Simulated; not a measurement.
# GeCu2Se4Cd, revPBE: a self-consistent calculation at fixed positions

Program: an electronic-structure code (development build), plane waves with its own PAW datasets. The cell is strained, with displaced atoms. It was generated, and needn't be a real material.

## Input

Lengths are in Å, energies in eV and positions fractional. Keys for the starting density, mixing and convergence are left out.

```yaml
crystal:
  lattice:
    - [-0.012388, 5.816195, 0.030707]
    - [5.754873, -0.012388, -0.008744]
    - [2.879649, 2.87238, -5.519346]
  atoms:
    - { symbol: Ge, position: [0.509361, 0.497043, 0.99803] }
    - { symbol: Cu, position: [0.242577, 0.741653, 0.506482] }
    - { symbol: Cu, position: [0.753479, 0.252953, 0.500468] }
    - { symbol: Se, position: [0.411665, 0.407025, 0.723751] }
    - { symbol: Se, position: [0.597655, 0.131967, 0.262491] }
    - { symbol: Se, position: [0.863889, 0.859058, 0.731238] }
    - { symbol: Se, position: [0.133472, 0.603934, 0.266187] }
    - { symbol: Cd, position: [0.988183, 0.997751, 0.004761] }
kpoints:
  mp_grid: { grid: [4, 4, 3], shift: [0.0, 0.5, 0.0] }
magnetization:
  spin_polarized: true
  magnetic_field: 83.2
scf:
  occupations: { method: fermi_dirac, width: 0.0179 }
hamiltonian:
  pseudopotentials: { kind: paw }
  xc: revpbe
basis:
  ecutwfc: 420
```

## Result

- Free energy: -47713.2570 eV per cell, -5964.1571 eV per atom (its zero depends on the PAW datasets)
- Energy extrapolated to zero smearing: -47713.2570 eV per cell
- Valence electrons: 136
- k-points at the start of the run: 24
- Spin: collinear, with every site's spin moment under 0.01 μB

Electrons near each atom are the smooth valence density's integral over a sphere (radii in Å: Ge 1.40, Cu 1.40, Se 1.40, Cd 1.40). The spheres may overlap, only waves up to 11 Å⁻¹ are summed, and the values aren't ionic charges.

| Atom | Electrons |
|---|---|
| Ge 1 | 13.02 |
| Cu 2 | 18.60 |
| Cu 3 | 18.57 |
| Se 4 | 15.13 |
| Se 5 | 15.15 |
| Se 6 | 15.17 |
| Se 7 | 15.12 |
| Cd 8 | 18.74 |

Long-wave Fourier components of the smooth valence density, as its integral over the cell times exp(-iG·r), in electrons:

| h k l | d, Å | Re | Im |
|---|---|---|---|
| 0 0 1 | 5.530 | -11.6 | 0.22 |
| 1 0 0 | 5.170 | 1.60 | 2.80 |
| 1 0 1 | 5.125 | 0.00 | 1.18 |
| 0 1 1 | 5.111 | 2.10 | -1.77 |
| 0 1 0 | 5.099 | -0.47 | 1.28 |
| 1 -1 0 | 4.099 | -5.34 | -0.90 |
| 1 1 1 | 4.082 | -4.82 | 0.46 |
| 1 -1 -1 | 3.308 | 53.1 | -44.5 |
| 1 1 0 | 3.293 | 54.9 | 46.5 |
| 1 -1 1 | 3.278 | 53.6 | 44.2 |
| 1 1 2 | 3.276 | 56.1 | -45.0 |
| 1 0 -1 | 3.129 | 7.53 | 2.81 |
| 0 1 2 | 3.109 | 7.22 | -1.39 |
| 0 1 -1 | 3.100 | 10.6 | 1.42 |

This state isn't known to be the ground state.
